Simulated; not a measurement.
# C4O8, r2SCAN: a self-consistent calculation at fixed positions

Program: an electronic-structure code (development build), plane waves with its own PAW datasets. The cell is strained, with displaced atoms. It was generated, and needn't be a real material.

## Input

Lengths are in Å, energies in eV and positions fractional. Keys for the starting density, mixing and convergence are left out.

```yaml
crystal:
  lattice:
    - [5.74296127, 0.04595237, 0.08810851]
    - [0.04595237, 5.56368793, -0.11092829]
    - [0.08810851, -0.11092829, 5.70958808]
  atoms:
    - { symbol: C, position: [0.99587677, 0.00271233, 0.97316313] }
    - { symbol: C, position: [0.5069813, 0.01445309, 0.49330383] }
    - { symbol: C, position: [0.49821416, 0.50564141, 0.98920717] }
    - { symbol: C, position: [0.00066395, 0.51574525, 0.49760409] }
    - { symbol: O, position: [0.09675018, 0.11143491, 0.11864175] }
    - { symbol: O, position: [0.38719452, 0.89115179, 0.5973264] }
    - { symbol: O, position: [0.62051815, 0.38743139, 0.89306096] }
    - { symbol: O, position: [0.87995332, 0.60481528, 0.39713742] }
    - { symbol: O, position: [0.89887852, 0.89771967, 0.88340546] }
    - { symbol: O, position: [0.61682627, 0.09196155, 0.40118586] }
    - { symbol: O, position: [0.38688072, 0.61943561, 0.09986864] }
    - { symbol: O, position: [0.12209866, 0.38580303, 0.60362618] }
kpoints:
  mp_grid: { grid: [3, 3, 3], shift: [0.0, 0.0, 0.0] }
magnetization:
  spin_polarized: false
scf:
  occupations: { method: tetrahedron }
  lower_state_search: "off"
hamiltonian:
  pseudopotentials: { kind: paw }
  xc: r2scan
basis:
  ecutwfc: 500
```

## Result

- Free energy: -5540.5997 eV per cell, -461.7166 eV per atom (its zero depends on the PAW datasets)
- Valence electrons: 64
- k-points at the start of the run: 14
- Spin: not polarised

Electrons near each atom are the smooth valence density's integral over a sphere (radii in Å: C 1.06, O 0.95). The spheres may overlap, only waves up to 11 Å⁻¹ are summed, and the values aren't ionic charges.

| Atom | Electrons |
|---|---|
| C 1 | 7.14 |
| C 2 | 7.49 |
| C 3 | 7.03 |
| C 4 | 6.53 |
| O 5 | 6.03 |
| O 6 | 6.11 |
| O 7 | 6.23 |
| O 8 | 6.27 |
| O 9 | 6.48 |
| O 10 | 6.56 |
| O 11 | 6.24 |
| O 12 | 5.99 |

Long-wave Fourier components of the smooth valence density, as its integral over the cell times exp(-iG·r), in electrons:

| h k l | d, Å | Re | Im |
|---|---|---|---|
| 1 0 0 | 5.740 | 0.49 | 0.35 |
| 0 0 1 | 5.704 | -0.92 | 0.69 |
| 0 1 0 | 5.560 | 0.84 | 0.18 |
| 1 0 1 | 4.111 | 0.48 | 0.16 |
| 0 1 -1 | 4.063 | -0.89 | -0.06 |
| 1 1 0 | 4.028 | 0.69 | -0.47 |
| 1 0 -1 | 3.984 | 0.49 | 0.01 |
| 1 -1 0 | 3.960 | -0.14 | 1.08 |
| 0 1 1 | 3.905 | -0.43 | -0.28 |
| 1 -1 1 | 3.332 | 26.1 | 1.14 |
| 1 1 -1 | 3.301 | 28.4 | -1.59 |
| 1 1 1 | 3.280 | 26.0 | 0.38 |
| 1 -1 -1 | 3.179 | 23.7 | -0.41 |
| 2 0 0 | 2.870 | 13.0 | -0.02 |

This state isn't known to be the ground state.
